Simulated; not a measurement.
# La3Br3Ga, PBE: a self-consistent calculation at fixed positions

Program: an electronic-structure code (development build), plane waves with its own PAW datasets. The cell is strained, with displaced atoms. It was generated, and needn't be a real material.

## Input

Lengths are in Å, energies in eV and positions fractional. Keys for the starting density, mixing and convergence are left out.

```yaml
crystal:
  lattice:
    - [6.10146, -0.000439, -0.000149]
    - [-0.000439, 6.097357, 0.004395]
    - [-0.000149, 0.004395, 6.11225]
  atoms:
    - { symbol: La, position: [0.500899, 0.506984, 0.008825] }
    - { symbol: La, position: [0.004471, 0.491566, 0.509763] }
    - { symbol: La, position: [0.513934, 0.991844, 0.494348] }
    - { symbol: Br, position: [0.482918, 0.998548, 0.998219] }
    - { symbol: Br, position: [0.994557, 0.491401, 0.995393] }
    - { symbol: Br, position: [0.002392, 0.008906, 0.507831] }
    - { symbol: Ga, position: [0.50682, 0.499066, 0.48391] }
kpoints:
  mp_grid: { grid: [3, 3, 3], shift: [0.5, 0.0, 0.5] }
magnetization:
  spin_polarized: false
scf:
  occupations: { method: cold, width: 0.0999 }
  lower_state_search: "off"
hamiltonian:
  pseudopotentials: { kind: paw }
  xc: pbe
basis:
  ecutwfc: 420
```

## Result

- Free energy: -30892.5514 eV per cell, -4413.2216 eV per atom (its zero depends on the PAW datasets)
- Energy extrapolated to zero smearing: -30892.5515 eV per cell
- Valence electrons: 67
- k-points at the start of the run: 14
- Spin: not polarised

Electrons near each atom are the smooth valence density's integral over a sphere (radii in Å: La 1.40, Br 1.40, Ga 1.40). The spheres may overlap, only waves up to 11 Å⁻¹ are summed, and the values aren't ionic charges.

| Atom | Electrons |
|---|---|
| La 1 | 8.21 |
| La 2 | 8.22 |
| La 3 | 8.21 |
| Br 4 | 6.15 |
| Br 5 | 6.14 |
| Br 6 | 6.15 |
| Ga 7 | 12.15 |

Long-wave Fourier components of the smooth valence density, as its integral over the cell times exp(-iG·r), in electrons:

| h k l | d, Å | Re | Im |
|---|---|---|---|
| 0 0 1 | 6.112 | -14.5 | -0.95 |
| 1 0 0 | 6.101 | -14.5 | 0.56 |
| 0 1 0 | 6.097 | -14.6 | -0.29 |
| 0 1 1 | 4.320 | 0.04 | 1.39 |
| 1 0 -1 | 4.318 | -0.11 | -3.48 |
| 1 0 1 | 4.318 | 0.06 | 1.31 |
| 0 1 -1 | 4.314 | -0.07 | -0.56 |
| 1 -1 0 | 4.313 | 0.10 | 0.96 |
| 1 1 0 | 4.313 | 0.05 | -1.94 |
| 1 -1 -1 | 3.526 | -5.66 | 0.50 |
| 1 1 1 | 3.525 | -5.64 | -1.83 |
| 1 -1 1 | 3.522 | -5.76 | -2.29 |
| 1 1 -1 | 3.522 | -5.62 | 0.96 |
| 0 0 2 | 3.056 | 30.1 | 1.17 |

This state isn't known to be the ground state.
